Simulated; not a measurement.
# K2Sc2S4, PBE0: a self-consistent calculation at fixed positions

Program: an electronic-structure code (development build), plane waves with its own PAW datasets. The cell is strained, with displaced atoms. It was generated, and needn't be a real material.

## Input

Lengths are in Å, energies in eV and positions fractional. Keys for the starting density, mixing and convergence are left out.

```yaml
crystal:
  lattice:
    - [5.633546, 3.438573, 0.047053]
    - [-1.942452, 3.550468, 0.05296]
    - [0.02669, -2.235383, 7.374527]
  atoms:
    - { symbol: K, position: [0.001974, 0.017255, 0.982785] }
    - { symbol: K, position: [0.500288, 0.51133, 0.989827] }
    - { symbol: Sc, position: [0.239991, 0.774965, 0.51561] }
    - { symbol: Sc, position: [0.749864, 0.242425, 0.503445] }
    - { symbol: S, position: [0.112766, 0.367495, 0.707523] }
    - { symbol: S, position: [0.632957, 0.846488, 0.686721] }
    - { symbol: S, position: [0.380643, 0.139052, 0.313671] }
    - { symbol: S, position: [0.880004, 0.600279, 0.303059] }
kpoints:
  mp_grid: { grid: [2, 3, 2], shift: [0, 0, 0] }
magnetization:
  spin_polarized: false
scf:
  occupations: { method: fermi_dirac }
hamiltonian:
  pseudopotentials: { kind: paw }
  xc: pbe0
basis:
  ecutwfc: 420
```

## Result

The hybrid ran on the mesh above. Its free energy and density were then corrected to a 3×5×3 mesh, by adding the change that a PBE run showed between the two meshes.

- Free energy: -10975.9684 eV per cell, -1371.9960 eV per atom (its zero depends on the PAW datasets)
- Valence electrons: 64
- k-points at the start of the run: 8
- Spin: not polarised

Electrons near each atom are the smooth valence density's integral over a sphere (radii in Å: K 1.40, Sc 1.40, S 1.32). The spheres may overlap, only waves up to 11 Å⁻¹ are summed, and the values aren't ionic charges.

| Atom | Electrons |
|---|---|
| K 1 | 7.87 |
| K 2 | 7.84 |
| Sc 3 | 9.24 |
| Sc 4 | 9.33 |
| S 5 | 5.40 |
| S 6 | 5.40 |
| S 7 | 5.34 |
| S 8 | 5.35 |

Long-wave Fourier components of the smooth valence density, as its integral over the cell times exp(-iG·r), in electrons:

| h k l | d, Å | Re | Im |
|---|---|---|---|
| 0 0 1 | 7.406 | -10.9 | 2.56 |
| 1 0 0 | 6.533 | 1.02 | 0.44 |
| 1 0 -1 | 5.262 | -0.49 | -1.33 |
| 1 0 1 | 4.603 | 0.42 | 0.31 |
| 0 1 0 | 3.925 | 0.45 | -0.71 |
| 0 1 -1 | 3.873 | -0.42 | -0.74 |
| 0 0 2 | 3.703 | 14.8 | 0.75 |
| 1 1 -1 | 3.461 | 1.23 | -2.23 |
| 1 0 -2 | 3.425 | -0.31 | -0.44 |
| 1 1 0 | 3.385 | 11.6 | -2.23 |
| 1 -1 0 | 3.345 | -2.00 | -0.23 |
| 2 0 0 | 3.267 | -1.64 | -0.99 |
| 1 -1 1 | 3.216 | 12.3 | 3.33 |
| 0 1 1 | 3.168 | -2.42 | 0.36 |

This state isn't known to be the ground state.
